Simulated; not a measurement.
# W2Cl8Te2, LDA: a self-consistent calculation at fixed positions

Program: an electronic-structure code (development build), plane waves with its own PAW datasets. The cell is a known structure type with other elements put in, at an estimated volume. It was generated, and needn't be a real material.

## Input

Lengths are in Å, energies in eV and positions fractional. Keys for the starting density, mixing and convergence are left out.

```yaml
crystal:
  lattice:
    - [8.58738499, 0.0, 0.0]
    - [-2.28946441, 5.89039862, 0.0]
    - [-1.77387955, -0.14662294, 6.95768043]
  atoms:
    - { symbol: W, position: [0.7827, 0.1353, 0.2467] }
    - { symbol: W, position: [0.2173, 0.8647, 0.7533] }
    - { symbol: Cl, position: [0.5299, 0.0807, 0.2646] }
    - { symbol: Cl, position: [0.4701, 0.9193, 0.7354] }
    - { symbol: Cl, position: [0.0823, 0.1162, 0.3475] }
    - { symbol: Cl, position: [0.9177, 0.8838, 0.6525] }
    - { symbol: Te, position: [0.7067, 0.3079, 0.9685] }
    - { symbol: Te, position: [0.2933, 0.6921, 0.0315] }
    - { symbol: Cl, position: [0.7135, 0.4502, 0.4478] }
    - { symbol: Cl, position: [0.2865, 0.5498, 0.5522] }
    - { symbol: Cl, position: [0.8963, 0.7507, 0.1564] }
    - { symbol: Cl, position: [0.1037, 0.2493, 0.8436] }
kpoints:
  mp_grid: { grid: [3, 3, 3], shift: [0.0, 0.0, 0.0] }
magnetization:
  spin_polarized: false
scf:
  occupations: { method: fermi_dirac, width: 0.055 }
  lower_state_search: "off"
hamiltonian:
  pseudopotentials: { kind: paw }
  xc: lda
basis:
  ecutwfc: 420
```

## Result

- Free energy: -42260.6547 eV per cell, -3521.7212 eV per atom (its zero depends on the PAW datasets)
- Energy extrapolated to zero smearing: -42260.6083 eV per cell
- Valence electrons: 116
- k-points at the start of the run: 14
- Spin: not polarised

Electrons near each atom are the smooth valence density's integral over a sphere (radii in Å: W 1.40, Cl 1.28, Te 1.40). The spheres may overlap, only waves up to 11 Å⁻¹ are summed, and the values aren't ionic charges.

| Atom | Electrons |
|---|---|
| W 1 | 12.60 |
| W 2 | 12.60 |
| Cl 3 | 6.42 |
| Cl 4 | 6.42 |
| Cl 5 | 6.13 |
| Cl 6 | 6.13 |
| Te 7 | 14.30 |
| Te 8 | 14.30 |
| Cl 9 | 6.07 |
| Cl 10 | 6.07 |
| Cl 11 | 6.07 |
| Cl 12 | 6.07 |

Long-wave Fourier components of the smooth valence density, as its integral over the cell times exp(-iG·r), in electrons:

| h k l | d, Å | Re | Im |
|---|---|---|---|
| 1 0 0 | 7.774 | 3.23 | 0.00 |
| 0 0 1 | 6.958 | 15.3 | 0.00 |
| 1 0 -1 | 5.934 | -28.4 | 0.00 |
| 0 1 0 | 5.889 | 13.0 | 0.00 |
| 1 -1 0 | 5.793 | -28.8 | 0.00 |
| 1 -1 -1 | 4.841 | -28.5 | 0.00 |
| 1 0 1 | 4.662 | 18.1 | 0.00 |
| 0 1 -1 | 4.543 | 9.88 | 0.00 |
| 0 1 1 | 4.449 | -17.4 | 0.00 |
| 1 -1 1 | 4.144 | -12.2 | 0.00 |
| 1 1 0 | 4.050 | 34.4 | 0.00 |
| 2 -1 0 | 3.957 | 37.8 | 0.00 |
| 2 0 0 | 3.887 | -28.9 | 0.00 |
| 2 -1 -1 | 3.837 | 15.3 | 0.00 |

This state isn't known to be the ground state.
